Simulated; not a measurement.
# F6AgSn, r2SCAN: a self-consistent calculation at fixed positions

Program: an electronic-structure code (development build), plane waves with its own PAW datasets. The cell matches entry 1509332 of the Crystallography Open Database, at 0.976 times its volume per atom.

## Input

Lengths are in Å, energies in eV and positions fractional. Keys for the starting density, mixing and convergence are left out.

```yaml
crystal:
  lattice:
    - [5.162308, 0.0, 0.0]
    - [-2.508788, 4.567234, 0.0]
    - [0.068259, -2.723752, 4.877468]
  atoms:
    - { symbol: F, position: [0.2508, 0.8537, 0.7367] }
    - { symbol: F, position: [0.7492, 0.1463, 0.2633] }
    - { symbol: F, position: [0.5758, 0.4399, 0.7232] }
    - { symbol: F, position: [0.4242, 0.5601, 0.2768] }
    - { symbol: F, position: [0.8644, 0.1243, 0.7376] }
    - { symbol: F, position: [0.1356, 0.8757, 0.2624] }
    - { symbol: Ag, position: [0.0, 0.0, 0.0] }
    - { symbol: Sn, position: [0.5, 0.0, 0.5] }
kpoints:
  mp_grid: { grid: [4, 5, 4], shift: [0.0, 0.5, 0.0] }
magnetization:
  spin_polarized: false
scf:
  occupations: { method: methfessel_paxton, width: 0.0334 }
  lower_state_search: "off"
hamiltonian:
  pseudopotentials: { kind: paw }
  xc: r2scan
basis:
  ecutwfc: 500
```

## Result

- Free energy: -18500.6460 eV per cell, -2312.5808 eV per atom (its zero depends on the PAW datasets)
- Energy extrapolated to zero smearing: -18500.6457 eV per cell
- Valence electrons: 75
- k-points at the start of the run: 42
- Spin: not polarised

Electrons near each atom are the smooth valence density's integral over a sphere (radii in Å: F 0.96, Ag 1.40, Sn 1.40). The spheres may overlap, only waves up to 11 Å⁻¹ are summed, and the values aren't ionic charges.

| Atom | Electrons |
|---|---|
| F 1 | 6.76 |
| F 2 | 6.76 |
| F 3 | 6.77 |
| F 4 | 6.77 |
| F 5 | 6.76 |
| F 6 | 6.76 |
| Ag 7 | 17.95 |
| Sn 8 | 13.08 |

Long-wave Fourier components of the smooth valence density, as its integral over the cell times exp(-iG·r), in electrons:

| h k l | d, Å | Re | Im |
|---|---|---|---|
| 0 0 1 | 4.878 | 0.90 | 0.00 |
| 1 0 0 | 4.383 | 2.05 | 0.00 |
| 1 -1 0 | 4.284 | 2.61 | 0.00 |
| 0 1 -1 | 4.272 | 2.25 | 0.00 |
| 0 1 0 | 3.988 | 28.8 | 0.00 |
| 1 -1 1 | 3.789 | 27.4 | 0.00 |
| 1 0 -1 | 3.757 | 27.2 | 0.00 |
| 1 0 1 | 2.919 | 18.9 | 0.00 |
| 1 -1 -1 | 2.847 | 15.5 | 0.00 |
| 0 1 -2 | 2.765 | 16.0 | 0.00 |
| 1 1 -1 | 2.635 | 8.97 | 0.00 |
| 1 -2 1 | 2.602 | 1.59 | 0.00 |
| 2 -1 0 | 2.580 | 2.00 | 0.00 |
| 0 1 1 | 2.539 | 7.25 | 0.00 |

This state isn't known to be the ground state.
